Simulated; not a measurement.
# F4Ge, PBE: a self-consistent calculation at fixed positions

Program: an electronic-structure code (development build), plane waves with its own PAW datasets. The cell matches entry 1530188 of the Crystallography Open Database, at 1.028 times its volume per atom.

## Input

Lengths are in Å, energies in eV and positions fractional. Keys for the starting density, mixing and convergence are left out.

```yaml
crystal:
  lattice:
    - [-2.768118, 2.768118, 2.768118]
    - [2.768118, -2.768118, 2.768118]
    - [2.768118, 2.768118, -2.768118]
  atoms:
    - { symbol: F, position: [0.3496, 0.3496, 0.3496] }
    - { symbol: F, position: [0.6504, 0.0, 0.0] }
    - { symbol: F, position: [0.0, 0.0, 0.6504] }
    - { symbol: F, position: [0.0, 0.6504, 0.0] }
    - { symbol: Ge, position: [0.0, 0.0, 0.0] }
kpoints:
  mp_grid: { grid: [5, 5, 5], shift: [0.5, 0.5, 0.5] }
magnetization:
  spin_polarized: false
scf:
  occupations: { method: fermi_dirac }
  lower_state_search: "off"
hamiltonian:
  pseudopotentials: { kind: paw }
  xc: pbe
basis:
  ecutwfc: 420
```

## Result

- Free energy: -7528.9542 eV per cell, -1505.7908 eV per atom (its zero depends on the PAW datasets)
- Energy extrapolated to zero smearing: -7528.9542 eV per cell
- Valence electrons: 42
- k-points at the start of the run: 10
- Spin: not polarised

Electrons near each atom are the smooth valence density's integral over a sphere (radii in Å: F 0.96, Ge 1.40). The spheres may overlap, only waves up to 11 Å⁻¹ are summed, and the values aren't ionic charges.

| Atom | Electrons |
|---|---|
| F 1 | 6.77 |
| F 2 | 6.77 |
| F 3 | 6.77 |
| F 4 | 6.77 |
| Ge 5 | 15.86 |

Long-wave Fourier components of the smooth valence density, as its integral over the cell times exp(-iG·r), in electrons:

| h k l | d, Å | Re | Im |
|---|---|---|---|
| 0 0 1 | 3.915 | 15.6 | 0.00 |
| 0 1 0 | 3.915 | 15.6 | 0.00 |
| 0 1 -1 | 3.915 | 15.6 | 0.00 |
| 1 0 0 | 3.915 | 15.6 | 0.00 |
| 1 0 -1 | 3.915 | 15.6 | 0.00 |
| 1 -1 0 | 3.915 | 15.6 | 0.00 |
| 1 1 -1 | 2.768 | -3.08 | 0.00 |
| 1 -1 1 | 2.768 | -3.08 | 0.00 |
| 1 -1 -1 | 2.768 | -3.08 | 0.00 |
| 0 1 1 | 2.260 | 5.86 | 11.6 |
| 0 1 -2 | 2.260 | 5.86 | 11.6 |
| 0 2 -1 | 2.260 | 5.86 | -11.6 |
| 1 0 1 | 2.260 | 5.86 | 11.6 |
| 1 0 -2 | 2.260 | 5.86 | 11.6 |

This state isn't known to be the ground state.
